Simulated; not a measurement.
# Sm3In3Mg3, PBE: a self-consistent calculation at fixed positions

Program: an electronic-structure code (development build), plane waves with its own PAW datasets. The cell is strained, with displaced atoms. It was generated, and needn't be a real material.

## Input

Lengths are in Å, energies in eV and positions fractional. Keys for the starting density, mixing and convergence are left out.

```yaml
crystal:
  lattice:
    - [3.916806, 6.756139, 0.094877]
    - [-3.712035, 6.637915, 0.077598]
    - [0.010675, 0.061516, 4.677902]
  atoms:
    - { symbol: Sm, position: [0.601307, 0.411182, 0.005561] }
    - { symbol: Sm, position: [0.431718, 0.993048, 0.926003] }
    - { symbol: Sm, position: [0.974126, 0.579091, 0.955719] }
    - { symbol: In, position: [0.033073, 0.961712, 0.001476] }
    - { symbol: Mg, position: [0.236195, 0.777444, 0.527423] }
    - { symbol: Mg, position: [0.759002, 0.976105, 0.47778] }
    - { symbol: Mg, position: [0.026097, 0.201565, 0.501739] }
    - { symbol: In, position: [0.32074, 0.342261, 0.459552] }
    - { symbol: In, position: [0.688262, 0.686296, 0.494499] }
kpoints:
  mp_grid: { grid: [3, 3, 4], shift: [0.5, 0.0, 0.5] }
magnetization:
  spin_polarized: false
scf:
  occupations: { method: fermi_dirac }
  lower_state_search: "off"
hamiltonian:
  pseudopotentials: { kind: paw }
  xc: pbe
basis:
  ecutwfc: 420
```

## Result

- Free energy: -47287.1145 eV per cell, -5254.1238 eV per atom (its zero depends on the PAW datasets)
- Energy extrapolated to zero smearing: -47285.8474 eV per cell
- Valence electrons: 117
- k-points at the start of the run: 18
- Spin: not polarised

Electrons near each atom are the smooth valence density's integral over a sphere (radii in Å: Sm 1.40, In 1.40, Mg 1.40). The spheres may overlap, only waves up to 11 Å⁻¹ are summed, and the values aren't ionic charges.

| Atom | Electrons |
|---|---|
| Sm 1 | 13.62 |
| Sm 2 | 13.70 |
| Sm 3 | 13.71 |
| In 4 | 11.63 |
| Mg 5 | 9.01 |
| Mg 6 | 9.02 |
| Mg 7 | 8.95 |
| In 8 | 11.55 |
| In 9 | 11.72 |

Long-wave Fourier components of the smooth valence density, as its integral over the cell times exp(-iG·r), in electrons:

| h k l | d, Å | Re | Im |
|---|---|---|---|
| 1 0 0 | 6.715 | 2.23 | 1.10 |
| 1 1 0 | 6.693 | -4.72 | -1.52 |
| 0 1 0 | 6.540 | 3.67 | 5.24 |
| 0 0 1 | 4.677 | -0.71 | 5.65 |
| 2 1 0 | 3.904 | 6.85 | -3.09 |
| 1 1 1 | 3.881 | 8.94 | -6.53 |
| 1 0 1 | 3.868 | 2.69 | 2.89 |
| 0 1 1 | 3.821 | -7.06 | 2.54 |
| 1 -1 0 | 3.813 | 9.82 | -10.4 |
| 1 0 -1 | 3.808 | -2.07 | 2.85 |
| 1 2 0 | 3.801 | 8.02 | -7.35 |
| 1 1 -1 | 3.788 | 0.35 | 2.71 |
| 0 1 -1 | 3.788 | 1.91 | -3.42 |
| 2 0 0 | 3.358 | 6.75 | -4.44 |

This state isn't known to be the ground state.
